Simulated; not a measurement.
# ZrNi3, PBE: a self-consistent calculation at fixed positions

Program: an electronic-structure code (development build), plane waves with its own PAW datasets. The cell is a known structure type with other elements put in, at an estimated volume. It was generated, and needn't be a real material.

## Input

Lengths are in Å, energies in eV and positions fractional. Keys for the starting density, mixing and convergence are left out.

```yaml
crystal:
  lattice:
    - [3.753263, 0.0, 0.0]
    - [0.0, 3.753263, 0.0]
    - [0.0, 0.0, 3.753263]
  atoms:
    - { symbol: Zr, position: [0.0, 0.0, 0.0] }
    - { symbol: Ni, position: [0.0, 0.5, 0.5] }
    - { symbol: Ni, position: [0.5, 0.0, 0.5] }
    - { symbol: Ni, position: [0.5, 0.5, 0.0] }
kpoints:
  mp_grid: { grid: [5, 5, 5], shift: [0.0, 0.0, 0.0] }
magnetization:
  spin_polarized: false
scf:
  occupations: { method: fermi_dirac }
  lower_state_search: "off"
hamiltonian:
  pseudopotentials: { kind: paw }
  xc: pbe
basis:
  ecutwfc: 420
```

## Result

- Free energy: -21704.7527 eV per cell, -5426.1882 eV per atom (its zero depends on the PAW datasets)
- Energy extrapolated to zero smearing: -21704.7402 eV per cell
- Valence electrons: 66
- k-points at the start of the run: 10
- Spin: not polarised

Electrons near each atom are the smooth valence density's integral over a sphere (radii in Å: Zr 1.40, Ni 1.38). The spheres may overlap, only waves up to 11 Å⁻¹ are summed, and the values aren't ionic charges.

| Atom | Electrons |
|---|---|
| Zr 1 | 10.33 |
| Ni 2 | 17.86 |
| Ni 3 | 17.86 |
| Ni 4 | 17.86 |

Long-wave Fourier components of the smooth valence density, as the integral over the cell of the density times exp(-iG·r), in electrons:

| h k l | d, Å | Re | Im |
|---|---|---|---|
| 0 0 1 | 3.753 | -7.53 | 0.00 |
| 0 1 0 | 3.753 | -7.53 | 0.00 |
| 1 0 0 | 3.753 | -7.53 | 0.00 |
| 0 1 1 | 2.654 | -7.70 | 0.00 |
| 0 1 -1 | 2.654 | -7.70 | 0.00 |
| 1 0 1 | 2.654 | -7.70 | 0.00 |
| 1 0 -1 | 2.654 | -7.70 | 0.00 |
| 1 1 0 | 2.654 | -7.70 | 0.00 |
| 1 -1 0 | 2.654 | -7.70 | 0.00 |
| 1 1 1 | 2.167 | 37.0 | 0.00 |
| 1 1 -1 | 2.167 | 37.0 | 0.00 |
| 1 -1 1 | 2.167 | 37.0 | 0.00 |
| 1 -1 -1 | 2.167 | 37.0 | 0.00 |
| 0 0 2 | 1.877 | 32.4 | 0.00 |

This state isn't known to be the ground state. Spin polarisation was switched off, and a magnetic state may lie much lower.
